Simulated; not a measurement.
# Sm2N2, PBE +U: a self-consistent calculation at fixed positions

Program: an electronic-structure code (development build), plane waves with its own PAW datasets. The cell is a known structure type with other elements put in, at an estimated volume. It was generated, and needn't be a real material.

## Input

Lengths are in Å, energies in eV and positions fractional. Keys for the starting density, mixing and convergence are left out.

```yaml
crystal:
  lattice:
    - [2.46967721, 2.46967721, 0.0]
    - [-2.46967721, 2.46967721, 0.0]
    - [0.0, 0.0, 4.93935442]
  symmetry: { detect: false, time_reversal: true }
  atoms:
    - { symbol: Sm, position: [0.0, 0.0, 0.0], spin: 5.0 }
    - { symbol: Sm, position: [0.5, 0.5, 0.5], spin: 5.0 }
    - { symbol: "N", position: [0.0, 0.0, 0.5] }
    - { symbol: "N", position: [0.5, 0.5, 0.0] }
kpoints:
  mp_grid: { grid: [5, 5, 4], shift: [0.0, 0.0, 0.5] }
magnetization:
  spin_polarized: true
scf:
  occupations: { method: fermi_dirac, width: 0.0609 }
hamiltonian:
  pseudopotentials: { kind: paw }
  xc: pbe
  hubbard:
    sites: [{ species: Sm, l: f, u_eff: 7.5 }]
    projectors: all-electron-ortho-atomic
basis:
  ecutwfc: 420
```

## Result

- Free energy: -17259.2719 eV per cell, -4314.8180 eV per atom (its zero depends on the PAW datasets)
- Energy extrapolated to zero smearing: -17259.2704 eV per cell
- Valence electrons: 42
- k-points at the start of the run: 50
- Spin: collinear
- Total spin moment of the cell: about 10.0 μB

Electrons near each atom are the smooth valence density's integral over a sphere (radii in Å: Sm 1.40, N 1.02). The spheres may overlap, only waves up to 11 Å⁻¹ are summed, and the values aren't ionic charges. The spin moments are the program's own, from other spheres that don't overlap.

| Atom | Electrons | Spin moment, μB |
|---|---|---|
| Sm 1 | 13.79 | 4.91 |
| Sm 2 | 13.79 | 4.91 |
| N 3 | 4.85 | -0.15 |
| N 4 | 4.85 | -0.15 |

Long-wave Fourier components of the smooth valence density, as its integral over the cell times exp(-iG·r), in electrons:

| h k l | d, Å | Re | Im |
|---|---|---|---|
| 1 0 1 | 2.852 | 9.63 | 0.00 |
| 1 0 -1 | 2.852 | 9.63 | 0.00 |
| 0 1 1 | 2.852 | 9.63 | 0.00 |
| 0 1 -1 | 2.852 | 9.63 | 0.00 |
| 1 -1 0 | 2.470 | 19.6 | 0.00 |
| 0 0 2 | 2.470 | 19.6 | 0.00 |
| 1 1 0 | 2.470 | 19.6 | 0.00 |
| 1 -1 2 | 1.746 | 10.6 | 0.00 |
| 1 -1 -2 | 1.746 | 10.6 | 0.00 |
| 2 0 0 | 1.746 | 10.6 | 0.00 |
| 0 2 0 | 1.746 | 10.6 | 0.00 |
| 1 1 2 | 1.746 | 10.6 | 0.00 |
| 1 1 -2 | 1.746 | 10.6 | 0.00 |
| 0 1 3 | 1.489 | 3.07 | 0.00 |

This state isn't known to be the ground state. An open f shell has many self-consistent states, and a run often ends in a higher one.
